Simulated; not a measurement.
# N2H12Ga2, a composed functional: a self-consistent calculation at fixed positions

Program: an electronic-structure code (development build), plane waves with its own PAW datasets. The cell is a known structure type with other elements put in, then strained and with its atoms displaced. It was generated, and needn't be a real material.

## Input

Lengths are in Å, energies in eV and positions fractional. Keys for the starting density, mixing and convergence are left out.

```yaml
crystal:
  lattice:
    - [5.686517, -0.013904, 0.096852]
    - [-0.012595, 5.10092, -0.00074]
    - [0.089509, -0.000755, 5.271685]
  atoms:
    - { symbol: "N", position: [0.00361, 0.223839, 0.353835] }
    - { symbol: "N", position: [0.516944, 0.759219, 0.800715] }
    - { symbol: H, position: [0.978809, 0.467992, 0.34617] }
    - { symbol: H, position: [0.504599, 0.521565, 0.870765] }
    - { symbol: H, position: [0.159693, 0.156361, 0.388785] }
    - { symbol: H, position: [0.344121, 0.872778, 0.887154] }
    - { symbol: H, position: [0.867869, 0.131926, 0.398087] }
    - { symbol: H, position: [0.63875, 0.860097, 0.901633] }
    - { symbol: Ga, position: [0.014768, 0.189598, 0.002373] }
    - { symbol: Ga, position: [0.511467, 0.811339, 0.493718] }
    - { symbol: H, position: [0.994381, 0.927488, 0.930008] }
    - { symbol: H, position: [0.49778, 0.047862, 0.434221] }
    - { symbol: H, position: [0.182925, 0.25479, 0.890336] }
    - { symbol: H, position: [0.304682, 0.753066, 0.422307] }
    - { symbol: H, position: [0.809645, 0.268577, 0.886925] }
    - { symbol: H, position: [0.672481, 0.732762, 0.401769] }
kpoints:
  mp_grid: { grid: [3, 4, 4], shift: [0.5, 0.5, 0.5] }
magnetization:
  spin_polarized: false
scf:
  occupations: { method: fermi_dirac }
  lower_state_search: "off"
hamiltonian:
  pseudopotentials: { kind: paw }
  xc: { exchange: r2scan, correlation: pbe }
basis:
  ecutwfc: 500
```

## Result

- Free energy: -8531.1121 eV per cell, -533.1945 eV per atom (its zero depends on the PAW datasets)
- Energy extrapolated to zero smearing: -8531.1121 eV per cell
- Valence electrons: 48
- k-points at the start of the run: 24
- Spin: not polarised

Electrons near each atom are the smooth valence density's integral over a sphere (radii in Å: N 1.02, H 0.66, Ga 1.40). The spheres may overlap, only waves up to 11 Å⁻¹ are summed, and the values aren't ionic charges.

| Atom | Electrons |
|---|---|
| N 1 | 5.55 |
| N 2 | 5.42 |
| H 3 | 0.60 |
| H 4 | 0.60 |
| H 5 | 1.02 |
| H 6 | 0.67 |
| H 7 | 1.15 |
| H 8 | 0.94 |
| Ga 9 | 13.71 |
| Ga 10 | 14.64 |
| H 11 | 0.80 |
| H 12 | 0.93 |
| H 13 | 1.03 |
| H 14 | 0.90 |
| H 15 | 0.80 |
| H 16 | 1.13 |

Long-wave Fourier components of the smooth valence density, as its integral over the cell times exp(-iG·r), in electrons:

| h k l | d, Å | Re | Im |
|---|---|---|---|
| 1 0 0 | 5.684 | -0.03 | 0.12 |
| 0 0 1 | 5.269 | -1.41 | 0.25 |
| 0 1 0 | 5.101 | 11.3 | 0.10 |
| 1 0 1 | 3.932 | 17.1 | -8.41 |
| 1 -1 0 | 3.806 | 2.38 | 28.5 |
| 1 0 -1 | 3.800 | 17.7 | 5.58 |
| 1 1 0 | 3.787 | -1.78 | -29.1 |
| 0 1 -1 | 3.665 | 5.61 | -15.0 |
| 0 1 1 | 3.665 | -6.57 | -15.9 |
| 1 -1 1 | 3.119 | 8.06 | -1.44 |
| 1 1 1 | 3.109 | 7.39 | 0.76 |
| 1 -1 -1 | 3.052 | 8.06 | -2.01 |
| 1 1 -1 | 3.043 | 7.37 | 0.63 |
| 2 0 0 | 2.842 | 23.7 | -3.80 |

This state isn't known to be the ground state.
